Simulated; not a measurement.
# Sc3OsC4, PBEsol: a self-consistent calculation at fixed positions

Program: an electronic-structure code (development build), plane waves with its own PAW datasets. The cell is strained, with displaced atoms. It was generated, and needn't be a real material.

## Input

Lengths are in Å, energies in eV and positions fractional. Keys for the starting density, mixing and convergence are left out.

```yaml
crystal:
  lattice:
    - [0.027455, 4.468592, -0.010156]
    - [3.299289, 0.020392, 0.002133]
    - [1.659412, 2.258501, -6.121897]
  atoms:
    - { symbol: Sc, position: [0.493806, 0.979801, 0.000904] }
    - { symbol: Sc, position: [0.201829, 0.198255, 0.614186] }
    - { symbol: Sc, position: [0.803358, 0.801096, 0.384294] }
    - { symbol: Os, position: [0.004448, 0.489558, 0.003739] }
    - { symbol: C, position: [0.531097, 0.381343, 0.25572] }
    - { symbol: C, position: [0.195738, 0.371387, 0.260735] }
    - { symbol: C, position: [0.470522, 0.623839, 0.740332] }
    - { symbol: C, position: [0.799872, 0.639949, 0.734611] }
kpoints:
  mp_grid: { grid: [4, 6, 3], shift: [0.5, 0.0, 0.5] }
magnetization:
  spin_polarized: false
scf:
  occupations: { method: fermi_dirac }
  lower_state_search: "off"
hamiltonian:
  pseudopotentials: { kind: paw }
  xc: pbesol
basis:
  ecutwfc: 420
```

## Result

- Free energy: -18575.8784 eV per cell, -2321.9848 eV per atom (its zero depends on the PAW datasets)
- Energy extrapolated to zero smearing: -18575.8335 eV per cell
- Valence electrons: 65
- k-points at the start of the run: 36
- Spin: not polarised

Electrons near each atom are the smooth valence density's integral over a sphere (radii in Å: Sc 1.40, Os 1.40, C 1.06). The spheres may overlap, only waves up to 11 Å⁻¹ are summed, and the values aren't ionic charges.

| Atom | Electrons |
|---|---|
| Sc 1 | 10.10 |
| Sc 2 | 9.98 |
| Sc 3 | 10.02 |
| Os 4 | 15.18 |
| C 5 | 4.09 |
| C 6 | 4.11 |
| C 7 | 4.13 |
| C 8 | 4.09 |

Long-wave Fourier components of the smooth valence density, as its integral over the cell times exp(-iG·r), in electrons:

| h k l | d, Å | Re | Im |
|---|---|---|---|
| 0 0 1 | 6.118 | 8.17 | -0.46 |
| 1 0 1 | 4.203 | 5.68 | -1.11 |
| 1 0 0 | 4.191 | 4.86 | -0.67 |
| 0 1 0 | 3.186 | -5.64 | 0.43 |
| 0 1 1 | 3.184 | -4.44 | 0.54 |
| 0 0 2 | 3.059 | 7.96 | -0.75 |
| 1 0 2 | 3.019 | -5.12 | -0.75 |
| 1 0 -1 | 3.006 | -4.70 | -0.10 |
| 1 1 1 | 2.670 | 1.81 | -1.17 |
| 1 -1 0 | 2.639 | 2.29 | 1.17 |
| 0 1 -1 | 2.567 | -5.53 | -0.16 |
| 0 1 2 | 2.563 | -5.77 | 0.40 |
| 1 1 2 | 2.449 | -19.7 | -0.70 |
| 1 1 0 | 2.446 | -20.9 | -1.01 |

This state isn't known to be the ground state.
